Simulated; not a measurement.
# HoSn, a composed functional: a self-consistent calculation at fixed positions

Program: an electronic-structure code (development build), plane waves with its own PAW datasets. The cell is a known structure type with other elements put in, at an estimated volume. It was generated, and needn't be a real material.

## Input

Lengths are in Å, energies in eV and positions fractional. Keys for the starting density, mixing and convergence are left out.

```yaml
crystal:
  lattice:
    - [0.0, 2.982502, 2.982502]
    - [2.982502, 0.0, 2.982502]
    - [2.982502, 2.982502, 0.0]
  atoms:
    - { symbol: Ho, position: [0.0, 0.0, 0.0] }
    - { symbol: Sn, position: [0.5, 0.5, 0.5] }
kpoints:
  mp_grid: { grid: [3, 3, 3], shift: [0, 0, 0] }
magnetization:
  spin_polarized: false
scf:
  occupations: { method: gaussian, width: 0.2554 }
hamiltonian:
  pseudopotentials: { kind: paw }
  xc: { preset: r2scan0, exx: 0.367 }
basis:
  ecutwfc: 500
```

## Result

The hybrid ran on the mesh above. Its free energy and density were then corrected to a 5×5×5 mesh, by adding the change that an r2SCAN run showed between the two meshes.

- Free energy: -17359.9629 eV per cell, -8679.9814 eV per atom (its zero depends on the PAW datasets)
- Valence electrons: 35
- Spin: not polarised

Electrons near each atom are the smooth valence density's integral over a sphere (radii in Å: Ho 1.40, Sn 1.40). The spheres may overlap, only waves up to 11 Å⁻¹ are summed, and the values aren't ionic charges.

| Atom | Electrons |
|---|---|
| Ho 1 | 18.81 |
| Sn 2 | 12.53 |

Long-wave Fourier components of the smooth valence density, as its integral over the cell times exp(-iG·r), in electrons:

| h k l | d, Å | Re | Im |
|---|---|---|---|
| 0 1 0 | 3.444 | 5.42 | 0.00 |
| 1 0 0 | 3.444 | 5.40 | 0.00 |
| 1 1 1 | 3.444 | 5.40 | 0.00 |
| 0 0 1 | 3.444 | 5.42 | 0.00 |
| 0 1 1 | 2.982 | 21.4 | 0.00 |
| 1 0 1 | 2.982 | 21.4 | 0.00 |
| 1 1 0 | 2.982 | 21.4 | 0.00 |
| 1 2 1 | 2.109 | 15.4 | 0.00 |
| 2 1 1 | 2.109 | 15.4 | 0.00 |
| 0 1 -1 | 2.109 | 15.4 | 0.00 |
| 1 0 -1 | 2.109 | 15.4 | 0.00 |
| 1 1 2 | 2.109 | 15.4 | 0.00 |
| 1 -1 0 | 2.109 | 15.4 | 0.00 |
| 0 1 2 | 1.798 | 3.60 | 0.00 |

A later search on this cell and these settings reached a state 165 meV per atom lower, so the state above isn't the ground state.
